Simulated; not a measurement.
# La2Se6Yb2, a composed functional: a self-consistent calculation at fixed positions

Program: an electronic-structure code (development build), plane waves with its own PAW datasets. The cell is strained, with displaced atoms. It was generated, and needn't be a real material.

## Input

Lengths are in Å, energies in eV and positions fractional. Keys for the starting density, mixing and convergence are left out.

```yaml
crystal:
  lattice:
    - [4.02276, 0.009443, 0.0034]
    - [1.996158, -6.45162, 0.012117]
    - [-0.008315, 0.015802, -9.797767]
  atoms:
    - { symbol: La, position: [0.747149, 0.495929, 0.751932] }
    - { symbol: La, position: [0.260028, 0.500342, 0.25344] }
    - { symbol: Se, position: [0.074658, 0.844277, 0.759793] }
    - { symbol: Se, position: [0.925977, 0.157889, 0.2484] }
    - { symbol: Yb, position: [0.988439, 0.00318, 0.999625] }
    - { symbol: Yb, position: [0.998537, 0.004549, 0.50106] }
    - { symbol: Se, position: [0.336846, 0.291153, 0.945723] }
    - { symbol: Se, position: [0.639622, 0.709834, 0.436705] }
    - { symbol: Se, position: [0.645339, 0.711092, 0.058023] }
    - { symbol: Se, position: [0.376542, 0.281904, 0.556905] }
kpoints:
  mp_grid: { grid: [5, 3, 2], shift: [0.0, 0.0, 0.5] }
magnetization:
  spin_polarized: false
scf:
  occupations: { method: fermi_dirac, width: 0.0792 }
  lower_state_search: standard
hamiltonian:
  pseudopotentials: { kind: paw }
  xc: { exchange: r2scan, correlation: pbe }
basis:
  ecutwfc: 500
```

## Result

- Free energy: -73022.3912 eV per cell, -7302.2391 eV per atom (its zero depends on the PAW datasets)
- Energy extrapolated to zero smearing: -73022.2683 eV per cell
- Valence electrons: 166
- k-points at the start of the run: 15
- Spin: not polarised

Electrons near each atom are the smooth valence density's integral over a sphere (radii in Å: La 1.40, Se 1.40, Yb 1.40). The spheres may overlap, only waves up to 11 Å⁻¹ are summed, and the values aren't ionic charges.

| Atom | Electrons |
|---|---|
| La 1 | 8.10 |
| La 2 | 8.12 |
| Se 3 | 15.24 |
| Se 4 | 15.25 |
| Yb 5 | 22.11 |
| Yb 6 | 22.05 |
| Se 7 | 15.18 |
| Se 8 | 15.17 |
| Se 9 | 15.16 |
| Se 10 | 15.21 |

Long-wave Fourier components of the smooth valence density, as its integral over the cell times exp(-iG·r), in electrons:

| h k l | d, Å | Re | Im |
|---|---|---|---|
| 0 0 1 | 9.798 | 1.29 | -0.75 |
| 0 1 0 | 6.456 | 28.7 | -1.46 |
| 0 1 -1 | 5.399 | 3.70 | 0.33 |
| 0 1 1 | 5.383 | -3.83 | 1.82 |
| 0 0 2 | 4.899 | 39.8 | 2.04 |
| 0 1 -2 | 3.909 | 28.3 | -1.30 |
| 0 1 2 | 3.897 | 23.2 | -2.15 |
| 1 0 0 | 3.846 | 27.7 | 1.55 |
| 1 1 0 | 3.836 | 28.6 | -0.03 |
| 1 0 -1 | 3.581 | -11.1 | -1.29 |
| 1 0 1 | 3.579 | 17.4 | 0.43 |
| 1 1 -1 | 3.575 | 14.1 | -0.14 |
| 1 1 1 | 3.568 | -17.1 | 0.73 |
| 0 0 3 | 3.266 | -0.82 | -0.31 |

This state isn't known to be the ground state.
